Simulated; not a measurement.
# As4Be2, PBE: a self-consistent calculation at fixed positions

Program: an electronic-structure code (development build), plane waves with its own PAW datasets. The cell is a known structure type with other elements put in, then strained and with its atoms displaced. It was generated, and needn't be a real material.

## Input

Lengths are in Å, energies in eV and positions fractional. Keys for the starting density, mixing and convergence are left out.

```yaml
crystal:
  lattice:
    - [-0.012863, -0.002126, 5.032343]
    - [5.086873, -0.005584, -0.013006]
    - [2.544687, 4.721887, -2.524669]
  atoms:
    - { symbol: As, position: [0.110282, 0.116782, 0.226127] }
    - { symbol: As, position: [0.878375, 0.891282, 0.78587] }
    - { symbol: As, position: [0.399041, 0.308671, 0.827519] }
    - { symbol: As, position: [0.629992, 0.64781, 0.225076] }
    - { symbol: Be, position: [0.204708, 0.032854, 0.991913] }
    - { symbol: Be, position: [0.793906, 0.970706, 0.016751] }
kpoints:
  mp_grid: { grid: [4, 4, 4], shift: [0.5, 0.0, 0.5] }
magnetization:
  spin_polarized: false
scf:
  occupations: { method: cold, width: 0.0456 }
  lower_state_search: "off"
hamiltonian:
  pseudopotentials: { kind: paw }
  xc: pbe
basis:
  ecutwfc: 420
```

## Result

- Free energy: -19603.0730 eV per cell, -3267.1788 eV per atom (its zero depends on the PAW datasets)
- Energy extrapolated to zero smearing: -19603.0728 eV per cell
- Valence electrons: 64
- k-points at the start of the run: 32
- Spin: not polarised

Electrons near each atom are the smooth valence density's integral over a sphere (radii in Å: As 1.40, Be 1.31). The spheres may overlap, only waves up to 11 Å⁻¹ are summed, and the values aren't ionic charges.

| Atom | Electrons |
|---|---|
| As 1 | 14.17 |
| As 2 | 14.22 |
| As 3 | 14.01 |
| As 4 | 13.83 |
| Be 5 | 3.73 |
| Be 6 | 3.82 |

Long-wave Fourier components of the smooth valence density, as its integral over the cell times exp(-iG·r), in electrons:

| h k l | d, Å | Re | Im |
|---|---|---|---|
| 0 0 1 | 4.724 | 15.0 | -1.50 |
| 0 1 0 | 4.483 | 9.35 | -2.10 |
| 0 1 1 | 4.475 | 6.80 | 0.19 |
| 1 0 -1 | 4.443 | -1.18 | -0.11 |
| 1 0 0 | 4.440 | 0.76 | 2.30 |
| 1 -1 -1 | 3.587 | 4.90 | 0.50 |
| 1 1 0 | 3.568 | -1.73 | -0.16 |
| 1 -1 0 | 2.858 | 37.8 | -2.92 |
| 1 -1 -2 | 2.855 | -35.5 | -4.27 |
| 1 1 -1 | 2.850 | 35.4 | 4.39 |
| 1 1 1 | 2.844 | -37.1 | 2.81 |
| 0 1 -1 | 2.680 | -1.76 | -5.23 |
| 0 1 2 | 2.675 | 0.31 | -1.55 |
| 1 0 -2 | 2.671 | -4.56 | -0.01 |

This state isn't known to be the ground state.
